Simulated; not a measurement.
# Tm2Se2, r2SCAN: a self-consistent calculation at fixed positions

Program: an electronic-structure code (development build), plane waves with its own PAW datasets. The cell is a known structure type with other elements put in, at an estimated volume. It was generated, and needn't be a real material.

## Input

Lengths are in Å, energies in eV and positions fractional. Keys for the starting density, mixing and convergence are left out.

```yaml
crystal:
  lattice:
    - [5.8236211, 2.91181055, 2.91181055]
    - [2.91181055, 5.8236211, 2.91181055]
    - [2.91181055, 2.91181055, 5.8236211]
  atoms:
    - { symbol: Tm, position: [0.0, 0.0, 0.0], spin: 1.0 }
    - { symbol: Tm, position: [0.5, 0.5, 0.5], spin: 1.0 }
    - { symbol: Se, position: [0.25, 0.25, 0.25] }
    - { symbol: Se, position: [0.75, 0.75, 0.75] }
kpoints:
  mp_grid: { grid: [5, 5, 5], shift: [0.5, 0.5, 0.5] }
magnetization:
  spin_polarized: true
scf:
  occupations: { method: fermi_dirac }
hamiltonian:
  pseudopotentials: { kind: paw }
  xc: r2scan
basis:
  ecutwfc: 500
```

## Result

- Free energy: -36810.8489 eV per cell, -9202.7122 eV per atom (its zero depends on the PAW datasets)
- Energy extrapolated to zero smearing: -36810.7781 eV per cell
- Valence electrons: 78
- k-points at the start of the run: 19
- Spin: collinear
- Total spin moment of the cell: about 2.5 μB

Electrons near each atom are the smooth valence density's integral over a sphere (radii in Å: Tm 1.40, Se 1.40). The spheres may overlap, only waves up to 11 Å⁻¹ are summed, and the values aren't ionic charges. The spin moments are the program's own, from other spheres that don't overlap.

| Atom | Electrons | Spin moment, μB |
|---|---|---|
| Tm 1 | 20.75 | 1.28 |
| Tm 2 | 20.75 | 1.28 |
| Se 3 | 15.13 | -0.01 |
| Se 4 | 15.13 | -0.01 |

Long-wave Fourier components of the smooth valence density, as its integral over the cell times exp(-iG·r), in electrons:

| h k l | d, Å | Re | Im |
|---|---|---|---|
| 0 1 1 | 3.362 | 10.0 | 0.00 |
| 1 0 1 | 3.362 | 10.0 | 0.00 |
| 1 1 0 | 3.362 | 10.0 | 0.00 |
| 2 2 2 | 3.362 | 10.0 | 0.00 |
| 1 1 2 | 2.912 | 52.5 | 0.00 |
| 1 2 1 | 2.912 | 52.5 | 0.00 |
| 2 1 1 | 2.912 | 52.5 | 0.00 |
| 0 1 -1 | 2.059 | 40.0 | 0.00 |
| 2 3 3 | 2.059 | 40.0 | 0.00 |
| 1 -1 0 | 2.059 | 40.0 | 0.00 |
| 1 0 -1 | 2.059 | 40.0 | 0.00 |
| 3 2 3 | 2.059 | 40.0 | 0.00 |
| 3 3 2 | 2.059 | 40.0 | 0.00 |
| 0 0 2 | 1.756 | 6.91 | 0.00 |

This state isn't known to be the ground state. An open f shell has many self-consistent states, and a run often ends in a higher one.
